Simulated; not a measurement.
# Cu2F2, PBE +U: a self-consistent calculation at fixed positions

Program: an electronic-structure code (development build), plane waves with its own PAW datasets. The cell matches entry 9008843 of the Crystallography Open Database, at 1.011 times its volume per atom.

## Input

Lengths are in Å, energies in eV and positions fractional. Keys for the starting density, mixing and convergence are left out.

```yaml
crystal:
  lattice:
    - [2.13507177, 2.13507177, 4.27014355]
    - [4.27014355, 2.13507177, 2.13507177]
    - [2.13507177, 4.27014355, 2.13507177]
  atoms:
    - { symbol: Cu, position: [0.0, 0.0, 0.0], spin: 1, spin_axis: [0.40825, 0.8165, 0.40825] }
    - { symbol: Cu, position: [0.5, 0.5, 0.5], spin: 1, spin_axis: [0.40825, 0.8165, 0.40825] }
    - { symbol: F, position: [0.125, 0.125, 0.125] }
    - { symbol: F, position: [0.625, 0.625, 0.625] }
kpoints:
  mp_grid: { grid: [7, 7, 7], shift: [0.5, 0.5, 0.5] }
magnetization:
  noncollinear: true
  spin_orbit: false
scf:
  occupations: { method: fermi_dirac }
hamiltonian:
  pseudopotentials: { kind: paw }
  xc: pbe
  hubbard:
    projectors: all-electron-ortho-atomic
    sites: [{ species: Cu, l: d, u_eff: 2.05 }]
basis:
  ecutwfc: 420
```

## Result

- Free energy: -14861.6943 eV per cell, -3715.4236 eV per atom (its zero depends on the PAW datasets)
- Energy extrapolated to zero smearing: -14861.6727 eV per cell
- Valence electrons: 52
- k-points at the start of the run: 175
- Spin: spinor wavefunctions, with every site's spin moment under 0.01 μB

Electrons near each atom are the smooth valence density's integral over a sphere (radii in Å: Cu 1.40, F 0.96). The spheres may overlap, only waves up to 11 Å⁻¹ are summed, and the values aren't ionic charges.

| Atom | Electrons |
|---|---|
| Cu 1 | 19.68 |
| Cu 2 | 19.68 |
| F 3 | 6.84 |
| F 4 | 6.84 |

Eigenvalues of the Hubbard occupation matrices (spin and orbital together):

- Cu 1 3d: 0.97 0.97 0.97 0.97 0.97 0.97 1.00 1.00 1.00 1.00
- Cu 2 3d: 0.97 0.97 0.97 0.97 0.97 0.97 1.00 1.00 1.00 1.00

Long-wave Fourier components of the smooth valence density, as its integral over the cell times exp(-iG·r), in electrons:

| h k l | d, Å | Re | Im |
|---|---|---|---|
| 0 1 1 | 2.465 | 26.5 | -9.54 |
| 1 0 1 | 2.465 | 26.5 | -9.54 |
| 1 1 0 | 2.465 | 26.5 | -9.54 |
| 2 2 2 | 2.465 | 26.5 | 9.54 |
| 1 1 2 | 2.135 | 15.7 | 0.00 |
| 1 2 1 | 2.135 | 15.7 | 0.00 |
| 2 1 1 | 2.135 | 15.7 | 0.00 |
| 0 1 -1 | 1.510 | 23.0 | 0.00 |
| 1 0 -1 | 1.510 | 23.0 | 0.00 |
| 1 -1 0 | 1.510 | 23.0 | 0.00 |
| 2 3 3 | 1.510 | 23.0 | 0.00 |
| 3 3 2 | 1.510 | 23.0 | 0.00 |
| 3 2 3 | 1.510 | 23.0 | 0.00 |
| 0 0 2 | 1.288 | 14.1 | -3.99 |

This state isn't known to be the ground state.
